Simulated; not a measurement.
# NiP4Si3, PBE: a self-consistent calculation at fixed positions

Program: an electronic-structure code (development build), plane waves with its own PAW datasets. The cell is a crystal's, with a point defect. It was generated, and needn't be a real material.

## Input

Lengths are in Å, energies in eV and positions fractional. Keys for the starting density, mixing and convergence are left out.

```yaml
crystal:
  lattice:
    - [0.212474, 5.311078, -0.10811]
    - [5.120103, 0.212474, 0.078303]
    - [2.587755, 2.870204, -5.21822]
  atoms:
    - { symbol: Ni, position: [0.014874, 0.009121, 0.979601] }
    - { symbol: P, position: [0.498569, 0.486256, 0.021844] }
    - { symbol: P, position: [0.652134, 0.09919, 0.252674] }
    - { symbol: P, position: [0.871933, 0.91463, 0.737339] }
    - { symbol: P, position: [0.172536, 0.6128, 0.246] }
    - { symbol: Si, position: [0.363187, 0.381879, 0.745568] }
    - { symbol: Si, position: [0.23134, 0.746784, 0.475737] }
    - { symbol: Si, position: [0.714255, 0.262687, 0.545601] }
kpoints:
  mp_grid: { grid: [4, 4, 4], shift: [0.5, 0.5, 0.0] }
magnetization:
  spin_polarized: false
scf:
  occupations: { method: fermi_dirac }
  lower_state_search: "off"
hamiltonian:
  pseudopotentials: { kind: paw }
  xc: pbe
basis:
  ecutwfc: 420
```

## Result

- Free energy: -10767.2643 eV per cell, -1345.9080 eV per atom (its zero depends on the PAW datasets)
- Energy extrapolated to zero smearing: -10767.2342 eV per cell
- Valence electrons: 50
- k-points at the start of the run: 32
- Spin: not polarised

Electrons near each atom are the smooth valence density's integral over a sphere (radii in Å: Ni 1.38, P 1.39, Si 1.40). The spheres may overlap, only waves up to 11 Å⁻¹ are summed, and the values aren't ionic charges.

| Atom | Electrons |
|---|---|
| Ni 1 | 18.02 |
| P 2 | 4.95 |
| P 3 | 4.75 |
| P 4 | 4.86 |
| P 5 | 5.25 |
| Si 6 | 3.94 |
| Si 7 | 3.86 |
| Si 8 | 3.92 |

Long-wave Fourier components of the smooth valence density, as its integral over the cell times exp(-iG·r), in electrons:

| h k l | d, Å | Re | Im |
|---|---|---|---|
| 0 0 1 | 5.198 | 14.3 | 1.06 |
| 1 0 1 | 4.802 | 11.2 | 1.68 |
| 0 1 0 | 4.644 | 13.7 | -0.96 |
| 1 0 0 | 4.637 | 12.7 | -1.28 |
| 0 1 1 | 4.524 | 13.8 | 2.05 |
| 1 1 1 | 3.836 | 15.0 | -1.06 |
| 1 -1 0 | 3.533 | 13.4 | 1.14 |
| 1 1 2 | 3.096 | 17.3 | -5.80 |
| 1 1 0 | 3.077 | 18.6 | 5.15 |
| 1 -1 1 | 2.994 | 17.8 | 7.26 |
| 1 0 2 | 2.958 | 12.2 | 2.22 |
| 0 1 -1 | 2.912 | 11.1 | -3.52 |
| 1 -1 -1 | 2.854 | 15.5 | -6.98 |
| 1 0 -1 | 2.844 | 12.6 | -3.68 |

This state isn't known to be the ground state.
